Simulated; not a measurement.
# Bi2Ru2, a composed functional: a self-consistent calculation at fixed positions

Program: an electronic-structure code (development build), plane waves with its own PAW datasets. The cell is a known structure type with other elements put in, at an estimated volume. It was generated, and needn't be a real material.

## Input

Lengths are in Å, energies in eV and positions fractional. Keys for the starting density, mixing and convergence are left out.

```yaml
crystal:
  lattice:
    - [4.02093695, 0.0, 0.0]
    - [-2.01046848, 3.48223426, 0.0]
    - [0.0, 0.0, 5.60494187]
  atoms:
    - { symbol: Bi, position: [0.3333, 0.6667, 0.25] }
    - { symbol: Bi, position: [0.6666, 0.3333, 0.75] }
    - { symbol: Ru, position: [0.0, 0.0, 0.0] }
    - { symbol: Ru, position: [0.0, 0.0, 0.5] }
kpoints:
  mp_grid: { grid: [5, 5, 3], shift: [0.0, 0.0, 0.0] }
magnetization:
  spin_polarized: false
scf:
  occupations: { method: fermi_dirac }
  lower_state_search: "off"
hamiltonian:
  pseudopotentials: { kind: paw }
  xc: { exchange: r2scan, correlation: pbe }
basis:
  ecutwfc: 500
```

## Result

- Free energy: -36597.4398 eV per cell, -9149.3599 eV per atom (its zero depends on the PAW datasets)
- Energy extrapolated to zero smearing: -36597.3677 eV per cell
- Valence electrons: 62
- k-points at the start of the run: 18
- Spin: not polarised

Electrons near each atom are the smooth valence density's integral over a sphere (radii in Å: Bi 1.40, Ru 1.40). The spheres may overlap, only waves up to 11 Å⁻¹ are summed, and the values aren't ionic charges.

| Atom | Electrons |
|---|---|
| Bi 1 | 13.08 |
| Bi 2 | 13.08 |
| Ru 3 | 15.39 |
| Ru 4 | 15.39 |

Long-wave Fourier components of the smooth valence density, as its integral over the cell times exp(-iG·r), in electrons:

| h k l | d, Å | Re | Im |
|---|---|---|---|
| 0 1 0 | 3.482 | 12.8 | 0.00 |
| 1 0 0 | 3.482 | 12.8 | 0.00 |
| 1 -1 0 | 3.482 | 12.8 | 0.00 |
| 0 1 1 | 2.958 | 13.4 | 0.00 |
| 0 1 -1 | 2.958 | -13.4 | 0.00 |
| 1 0 1 | 2.958 | -13.4 | 0.00 |
| 1 0 -1 | 2.958 | 13.4 | 0.00 |
| 1 -1 1 | 2.958 | 13.4 | 0.00 |
| 1 -1 -1 | 2.958 | -13.4 | 0.00 |
| 0 0 2 | 2.803 | 3.61 | 0.00 |
| 0 1 2 | 2.183 | 18.5 | 0.00 |
| 0 1 -2 | 2.183 | 18.5 | 0.00 |
| 1 0 2 | 2.183 | 18.5 | 0.00 |
| 1 0 -2 | 2.183 | 18.5 | 0.00 |

This state isn't known to be the ground state.
